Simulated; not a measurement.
# Hf2V4, PBE0: a self-consistent calculation at fixed positions

Program: an electronic-structure code (development build), plane waves with its own PAW datasets. The cell is strained, with displaced atoms. It was generated, and needn't be a real material.

## Input

Lengths are in Å, energies in eV and positions fractional. Keys for the starting density, mixing and convergence are left out.

```yaml
crystal:
  lattice:
    - [-0.084772, 3.847571, 3.779689]
    - [3.717687, 0.023448, 3.671469]
    - [3.74741, 3.769074, -0.006275]
  atoms:
    - { symbol: Hf, position: [0.999559, 0.974824, 0.009565] }
    - { symbol: Hf, position: [0.241141, 0.242993, 0.269932] }
    - { symbol: V, position: [0.624101, 0.601647, 0.63788] }
    - { symbol: V, position: [0.141701, 0.614168, 0.617206] }
    - { symbol: V, position: [0.596147, 0.581638, 0.192431] }
    - { symbol: V, position: [0.655613, 0.121576, 0.619851] }
kpoints:
  mp_grid: { grid: [2, 3, 3], shift: [0, 0, 0] }
magnetization:
  spin_polarized: false
scf:
  occupations: { method: fermi_dirac, width: 0.0338 }
hamiltonian:
  pseudopotentials: { kind: paw }
  xc: pbe0
basis:
  ecutwfc: 420
```

## Result

The hybrid ran on the mesh above. Its free energy and density were then corrected to a 4×4×4 mesh, by adding the change that a PBE run showed between the two meshes.

- Free energy: -43081.7549 eV per cell, -7180.2925 eV per atom (its zero depends on the PAW datasets)
- Valence electrons: 104
- k-points at the start of the run: 10
- Spin: not polarised

Electrons near each atom are the smooth valence density's integral over a sphere (radii in Å: Hf 1.40, V 1.40). The spheres may overlap, only waves up to 11 Å⁻¹ are summed, and the values aren't ionic charges.

| Atom | Electrons |
|---|---|
| Hf 1 | 23.80 |
| Hf 2 | 23.85 |
| V 3 | 12.28 |
| V 4 | 12.29 |
| V 5 | 12.41 |
| V 6 | 12.34 |

Long-wave Fourier components of the smooth valence density, as its integral over the cell times exp(-iG·r), in electrons:

| h k l | d, Å | Re | Im |
|---|---|---|---|
| 1 0 0 | 4.454 | 7.14 | -7.36 |
| 0 0 1 | 4.332 | 0.04 | -10.0 |
| 1 1 1 | 4.322 | 5.62 | 9.81 |
| 0 1 0 | 4.285 | 4.00 | -6.83 |
| 1 0 1 | 3.795 | 0.62 | 0.06 |
| 0 1 1 | 3.773 | 2.74 | 3.51 |
| 1 1 0 | 3.726 | 7.64 | 2.12 |
| 2 1 1 | 2.695 | 31.5 | 1.39 |
| 1 -1 0 | 2.695 | 32.0 | -1.17 |
| 1 0 -1 | 2.692 | 33.0 | -0.33 |
| 1 1 2 | 2.657 | 32.0 | 0.89 |
| 0 1 -1 | 2.624 | 32.3 | 3.15 |
| 1 2 1 | 2.612 | 30.7 | 6.36 |
| 2 0 1 | 2.316 | 25.6 | 19.9 |

This state isn't known to be the ground state.
